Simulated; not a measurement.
# O8P2Cu2, PBE: a self-consistent calculation at fixed positions

Program: an electronic-structure code (development build), plane waves with its own PAW datasets. The cell is a known structure type with other elements put in, then strained and with its atoms displaced. It was generated, and needn't be a real material.

## Input

Lengths are in Å, energies in eV and positions fractional. Keys for the starting density, mixing and convergence are left out.

```yaml
crystal:
  lattice:
    - [4.708927, 0.032026, -0.053465]
    - [-0.182843, 4.885415, -0.016029]
    - [-0.978458, 0.036914, 5.8443]
  atoms:
    - { symbol: O, position: [0.785693, 0.567957, 0.384528] }
    - { symbol: O, position: [0.20973, 0.417961, 0.616637] }
    - { symbol: P, position: [0.035109, 0.25557, 0.324771] }
    - { symbol: P, position: [0.968908, 0.740721, 0.669522] }
    - { symbol: O, position: [0.227417, 0.948516, 0.404498] }
    - { symbol: O, position: [0.776427, 0.049194, 0.591385] }
    - { symbol: Cu, position: [0.486013, 0.238394, 0.842377] }
    - { symbol: Cu, position: [0.5094, 0.758989, 0.15123] }
    - { symbol: O, position: [0.2575, 0.426921, 0.154716] }
    - { symbol: O, position: [0.747169, 0.571605, 0.857978] }
    - { symbol: O, position: [0.737166, 0.101057, 0.120803] }
    - { symbol: O, position: [0.264553, 0.88961, 0.874454] }
kpoints:
  mp_grid: { grid: [4, 4, 3], shift: [0.0, 0.0, 0.0] }
magnetization:
  spin_polarized: false
scf:
  occupations: { method: fermi_dirac }
  lower_state_search: "off"
hamiltonian:
  pseudopotentials: { kind: paw }
  xc: pbe
basis:
  ecutwfc: 420
```

## Result

- Free energy: -19290.2632 eV per cell, -1607.5219 eV per atom (its zero depends on the PAW datasets)
- Energy extrapolated to zero smearing: -19290.1117 eV per cell
- Valence electrons: 96
- k-points at the start of the run: 26
- Spin: not polarised

Electrons near each atom are the smooth valence density's integral over a sphere (radii in Å: O 0.95, P 1.39, Cu 1.40). The spheres may overlap, only waves up to 11 Å⁻¹ are summed, and the values aren't ionic charges.

| Atom | Electrons |
|---|---|
| O 1 | 5.57 |
| O 2 | 5.58 |
| P 3 | 5.66 |
| P 4 | 5.51 |
| O 5 | 5.52 |
| O 6 | 5.51 |
| Cu 7 | 18.74 |
| Cu 8 | 18.75 |
| O 9 | 5.60 |
| O 10 | 5.54 |
| O 11 | 5.61 |
| O 12 | 5.63 |

Long-wave Fourier components of the smooth valence density, as its integral over the cell times exp(-iG·r), in electrons:

| h k l | d, Å | Re | Im |
|---|---|---|---|
| 0 0 1 | 5.833 | 13.3 | 0.09 |
| 0 1 0 | 4.886 | 1.35 | -0.14 |
| 1 0 0 | 4.634 | -24.5 | -0.53 |
| 1 0 -1 | 3.986 | -24.8 | 0.25 |
| 0 1 1 | 3.753 | 19.0 | 1.28 |
| 0 1 -1 | 3.739 | -18.5 | 0.54 |
| 1 -1 0 | 3.413 | -0.45 | 0.10 |
| 1 0 1 | 3.352 | -21.0 | -0.02 |
| 1 1 0 | 3.314 | -5.59 | -0.29 |
| 1 -1 -1 | 3.132 | -29.4 | 0.53 |
| 1 1 -1 | 3.047 | 23.5 | 0.24 |
| 0 0 2 | 2.917 | -9.79 | -0.19 |
| 1 -1 1 | 2.789 | 23.0 | 0.36 |
| 1 1 1 | 2.740 | -21.5 | -1.02 |

This state isn't known to be the ground state.
